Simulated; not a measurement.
# Ba4Bi4Zn2, a composed functional: a self-consistent calculation at fixed positions

Program: an electronic-structure code (development build), plane waves with its own PAW datasets. The cell is strained, with displaced atoms. It was generated, and needn't be a real material.

## Input

Lengths are in Å, energies in eV and positions fractional. Keys for the starting density, mixing and convergence are left out.

```yaml
crystal:
  lattice:
    - [-0.035599, -0.035763, 6.890671]
    - [6.979982, -3.639166, 3.427731]
    - [6.980573, 3.570279, -3.499667]
  atoms:
    - { symbol: Ba, position: [0.316889, 0.083253, 0.699976] }
    - { symbol: Ba, position: [0.686801, 0.949997, 0.338481] }
    - { symbol: Ba, position: [0.194245, 0.659117, 0.078656] }
    - { symbol: Ba, position: [0.789404, 0.371998, 0.90449] }
    - { symbol: Bi, position: [0.280711, 0.864482, 0.374934] }
    - { symbol: Bi, position: [0.736324, 0.164998, 0.618256] }
    - { symbol: Bi, position: [0.178102, 0.44376, 0.815181] }
    - { symbol: Bi, position: [0.799377, 0.589471, 0.178125] }
    - { symbol: Zn, position: [0.258912, 0.500397, 0.506422] }
    - { symbol: Zn, position: [0.756124, 0.509482, 0.473849] }
kpoints:
  mp_grid: { grid: [2, 2, 2], shift: [0, 0, 0] }
magnetization:
  spin_polarized: false
scf:
  occupations: { method: fermi_dirac, width: 0.0841 }
hamiltonian:
  pseudopotentials: { kind: paw }
  xc:
    exchange: pbe
    correlation: pbe
    exx: { coeff: 0.397, omega: 0.252 }
basis:
  ecutwfc: 420
```

## Result

The hybrid ran on the mesh above. Its free energy and density were then corrected to a 4×3×3 mesh, by adding the change that a PBE run showed between the two meshes.

- Free energy: -80085.3946 eV per cell, -8008.5395 eV per atom (its zero depends on the PAW datasets)
- Valence electrons: 124
- k-points at the start of the run: 8
- Spin: not polarised

Electrons near each atom are the smooth valence density's integral over a sphere (radii in Å: Ba 1.40, Bi 1.40, Zn 1.40). The spheres may overlap, only waves up to 11 Å⁻¹ are summed, and the values aren't ionic charges.

| Atom | Electrons |
|---|---|
| Ba 1 | 7.39 |
| Ba 2 | 7.37 |
| Ba 3 | 7.39 |
| Ba 4 | 7.39 |
| Bi 5 | 12.99 |
| Bi 6 | 13.04 |
| Bi 7 | 13.06 |
| Bi 8 | 13.10 |
| Zn 9 | 11.15 |
| Zn 10 | 11.26 |

Long-wave Fourier components of the smooth valence density, as its integral over the cell times exp(-iG·r), in electrons:

| h k l | d, Å | Re | Im |
|---|---|---|---|
| 0 1 1 | 6.980 | 24.4 | 0.44 |
| 0 1 0 | 6.406 | -25.4 | 1.18 |
| 0 0 1 | 6.355 | -23.1 | -0.10 |
| 1 0 -1 | 6.204 | 1.82 | -3.24 |
| 1 1 0 | 6.153 | -3.58 | -1.17 |
| 1 1 -1 | 4.995 | 5.41 | -0.67 |
| 1 0 0 | 4.944 | 3.97 | 1.04 |
| 1 0 -2 | 4.063 | -16.7 | 2.52 |
| 1 -1 -1 | 4.062 | 21.1 | 0.22 |
| 1 2 0 | 4.061 | 20.7 | -4.05 |
| 1 1 1 | 4.007 | -22.3 | 0.64 |
| 0 2 1 | 3.921 | -13.8 | -1.49 |
| 0 1 2 | 3.886 | -20.0 | 0.95 |
| 1 -1 -2 | 3.875 | 0.51 | 4.51 |

This state isn't known to be the ground state.
